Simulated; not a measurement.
# Ba16O15P, r2SCAN: a self-consistent calculation at fixed positions

Program: an electronic-structure code (development build), plane waves with its own PAW datasets. The cell is a crystal's, with a point defect. It was generated, and needn't be a real material.

## Input

Lengths are in Å, energies in eV and positions fractional. Keys for the starting density, mixing and convergence are left out.

```yaml
crystal:
  lattice:
    - [-5.56538599, 5.56538599, 5.56538599]
    - [5.56538599, -5.56538599, 5.56538599]
    - [5.56538599, 5.56538599, -5.56538599]
  atoms:
    - { symbol: Ba, position: [0.0, 0.0, 0.0] }
    - { symbol: Ba, position: [0.0, 0.25, 0.75] }
    - { symbol: Ba, position: [0.0, 0.5, 0.5] }
    - { symbol: Ba, position: [0.0, 0.75, 0.25] }
    - { symbol: Ba, position: [0.25, 0.0, 0.75] }
    - { symbol: Ba, position: [0.25, 0.25, 0.5] }
    - { symbol: Ba, position: [0.25, 0.5, 0.25] }
    - { symbol: Ba, position: [0.25, 0.75, 0.0] }
    - { symbol: Ba, position: [0.5, 0.0, 0.5] }
    - { symbol: Ba, position: [0.5, 0.25, 0.25] }
    - { symbol: Ba, position: [0.5, 0.5, 0.0] }
    - { symbol: Ba, position: [0.5, 0.75, 0.75] }
    - { symbol: Ba, position: [0.75, 0.0, 0.25] }
    - { symbol: Ba, position: [0.75, 0.25, 0.0] }
    - { symbol: Ba, position: [0.75, 0.5, 0.75] }
    - { symbol: Ba, position: [0.75, 0.75, 0.5] }
    - { symbol: O, position: [0.5, 0.5, 0.5] }
    - { symbol: O, position: [0.5, 0.75, 0.25] }
    - { symbol: O, position: [0.5, 0.0, 0.0] }
    - { symbol: O, position: [0.5, 0.25, 0.75] }
    - { symbol: O, position: [0.75, 0.5, 0.25] }
    - { symbol: O, position: [0.75, 0.75, 0.0] }
    - { symbol: O, position: [0.75, 0.0, 0.75] }
    - { symbol: O, position: [0.75, 0.25, 0.5] }
    - { symbol: O, position: [0.0, 0.5, 0.0] }
    - { symbol: O, position: [0.0, 0.75, 0.75] }
    - { symbol: O, position: [0.0, 0.0, 0.5] }
    - { symbol: O, position: [0.0, 0.25, 0.25] }
    - { symbol: O, position: [0.25, 0.5, 0.75] }
    - { symbol: O, position: [0.25, 0.75, 0.5] }
    - { symbol: O, position: [0.25, 0.0, 0.25] }
    - { symbol: P, position: [0.25, 0.25, 0.0], spin: 1.0 }
kpoints:
  mp_grid: { grid: [3, 3, 3], shift: [0.5, 0.5, 0.5] }
magnetization:
  spin_polarized: true
scf:
  occupations: { method: gaussian, width: 0.01 }
hamiltonian:
  pseudopotentials: { kind: paw }
  xc: r2scan
basis:
  ecutwfc: 500
```

## Result

- Free energy: -104761.2934 eV per cell, -3273.7904 eV per atom (its zero depends on the PAW datasets)
- Energy extrapolated to zero smearing: -104761.2934 eV per cell
- Valence electrons: 255
- k-points at the start of the run: 4
- Spin: collinear

Electrons near each atom are the smooth valence density's integral over a sphere (radii in Å: Ba 1.40, O 0.95, P 1.39). The spheres may overlap, only waves up to 11 Å⁻¹ are summed, and the values aren't ionic charges. The spin moments are the program's own, from other spheres that don't overlap.

| Atom | Electrons | Spin moment, μB |
|---|---|---|
| Ba 1 | 7.46 | 0.02 |
| Ba 2 | 7.46 | 0.02 |
| Ba 3 | 7.40 | 0.00 |
| Ba 4 | 7.40 | 0.00 |
| Ba 5 | 7.46 | 0.02 |
| Ba 6 | 7.40 | 0.00 |
| Ba 7 | 7.46 | 0.02 |
| Ba 8 | 7.40 | 0.00 |
| Ba 9 | 7.40 | 0.00 |
| Ba 10 | 7.46 | 0.02 |
| Ba 11 | 7.46 | 0.02 |
| Ba 12 | 7.40 | 0.00 |
| Ba 13 | 7.40 | 0.00 |
| Ba 14 | 7.40 | 0.00 |
| Ba 15 | 7.40 | 0.00 |
| Ba 16 | 7.40 | 0.00 |
| O 17 | 5.61 | 0.00 |
| O 18 | 5.61 | 0.00 |
| O 19 | 5.61 | 0.00 |
| O 20 | 5.61 | 0.00 |
| O 21 | 5.61 | 0.00 |
| O 22 | 5.60 | 0.10 |
| O 23 | 5.61 | 0.00 |
| O 24 | 5.60 | 0.10 |
| O 25 | 5.61 | 0.00 |
| O 26 | 5.61 | 0.00 |
| O 27 | 5.61 | 0.00 |
| O 28 | 5.61 | 0.00 |
| O 29 | 5.61 | 0.00 |
| O 30 | 5.60 | 0.10 |
| O 31 | 5.61 | 0.00 |
| P 32 | 4.91 | 0.38 |

Long-wave Fourier components of the smooth valence density, as its integral over the cell times exp(-iG·r), in electrons:

| h k l | d, Å | Re | Im |
|---|---|---|---|
| 1 0 -1 | 7.871 | 0.00 | 1.40 |
| 1 -1 0 | 7.871 | -1.40 | 0.00 |
| 0 0 1 | 7.871 | -1.40 | 0.00 |
| 0 1 0 | 7.871 | 0.00 | 1.40 |
| 0 1 -1 | 7.871 | 0.00 | 1.40 |
| 1 0 0 | 7.871 | 0.00 | 1.40 |
| 1 -1 -1 | 5.565 | -1.84 | 0.00 |
| 1 1 -1 | 5.565 | 1.84 | 0.00 |
| 1 -1 1 | 5.565 | -1.84 | 0.00 |
| 2 -1 -1 | 4.544 | 0.00 | 2.11 |
| 0 1 1 | 4.544 | 0.00 | 2.11 |
| 0 1 -2 | 4.544 | 0.00 | 2.11 |
| 0 2 -1 | 4.544 | 2.11 | 0.00 |
| 1 0 1 | 4.544 | 0.00 | 2.11 |

This state isn't known to be the ground state.
